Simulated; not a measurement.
# O6Ga2In2, r2SCAN: a self-consistent calculation at fixed positions

Program: an electronic-structure code (development build), plane waves with its own PAW datasets. The cell is disordered. It was generated, and needn't be a real material.

## Input

Lengths are in Å, energies in eV and positions fractional. Keys for the starting density, mixing and convergence are left out.

```yaml
crystal:
  lattice:
    - [4.909987, -0.015512, -0.33928]
    - [0.097094, 5.071989, -0.018964]
    - [-0.584249, -0.872958, 4.865077]
  atoms:
    - { symbol: O, position: [0.766673, 0.732512, 0.722077] }
    - { symbol: O, position: [0.30202, 0.155213, 0.02768] }
    - { symbol: O, position: [0.518932, 0.036685, 0.777579] }
    - { symbol: O, position: [0.159087, 0.831993, 0.70063] }
    - { symbol: O, position: [0.524028, 0.753901, 0.96641] }
    - { symbol: O, position: [0.709917, 0.26292, 0.083077] }
    - { symbol: Ga, position: [0.106312, 0.528096, 0.958118] }
    - { symbol: Ga, position: [0.337843, 0.903652, 0.338142] }
    - { symbol: In, position: [0.853183, 0.144099, 0.525983] }
    - { symbol: In, position: [0.342554, 0.431788, 0.488452] }
kpoints:
  mp_grid: { grid: [4, 4, 4], shift: [0.5, 0.5, 0.5] }
magnetization:
  spin_polarized: false
scf:
  occupations: { method: fermi_dirac }
  lower_state_search: "off"
hamiltonian:
  pseudopotentials: { kind: paw }
  xc: r2scan
basis:
  ecutwfc: 500
```

## Result

- Free energy: -22193.4253 eV per cell, -2219.3425 eV per atom (its zero depends on the PAW datasets)
- Energy extrapolated to zero smearing: -22193.3354 eV per cell
- Valence electrons: 88
- k-points at the start of the run: 32
- Spin: not polarised

Electrons near each atom are the smooth valence density's integral over a sphere (radii in Å: O 0.95, Ga 1.40, In 1.40). The spheres may overlap, only waves up to 11 Å⁻¹ are summed, and the values aren't ionic charges.

| Atom | Electrons |
|---|---|
| O 1 | 5.43 |
| O 2 | 5.51 |
| O 3 | 5.44 |
| O 4 | 5.54 |
| O 5 | 5.45 |
| O 6 | 5.41 |
| Ga 7 | 11.99 |
| Ga 8 | 12.21 |
| In 9 | 11.44 |
| In 10 | 11.50 |

Long-wave Fourier components of the smooth valence density, as the integral over the cell of the density times exp(-iG·r), in electrons:

| h k l | d, Å | Re | Im |
|---|---|---|---|
| 0 1 0 | 4.988 | 5.09 | 0.17 |
| 1 0 0 | 4.837 | -6.62 | -14.1 |
| 0 0 1 | 4.811 | -1.76 | 7.39 |
| 0 1 -1 | 3.827 | -1.86 | 5.41 |
| 1 0 -1 | 3.776 | 8.18 | -6.25 |
| 1 -1 0 | 3.504 | -15.7 | 6.90 |
| 1 1 0 | 3.442 | -1.24 | 2.65 |
| 1 1 -1 | 3.216 | -7.82 | 5.72 |
| 0 1 1 | 3.186 | -14.3 | 0.99 |
| 1 0 1 | 3.135 | -5.79 | 5.35 |
| 1 -1 -1 | 2.840 | -6.43 | -7.79 |
| 1 -1 1 | 2.824 | -10.6 | 0.02 |
| 1 1 1 | 2.511 | -23.1 | -6.01 |
| 0 2 0 | 2.494 | 1.69 | 1.35 |

This state isn't known to be the ground state.
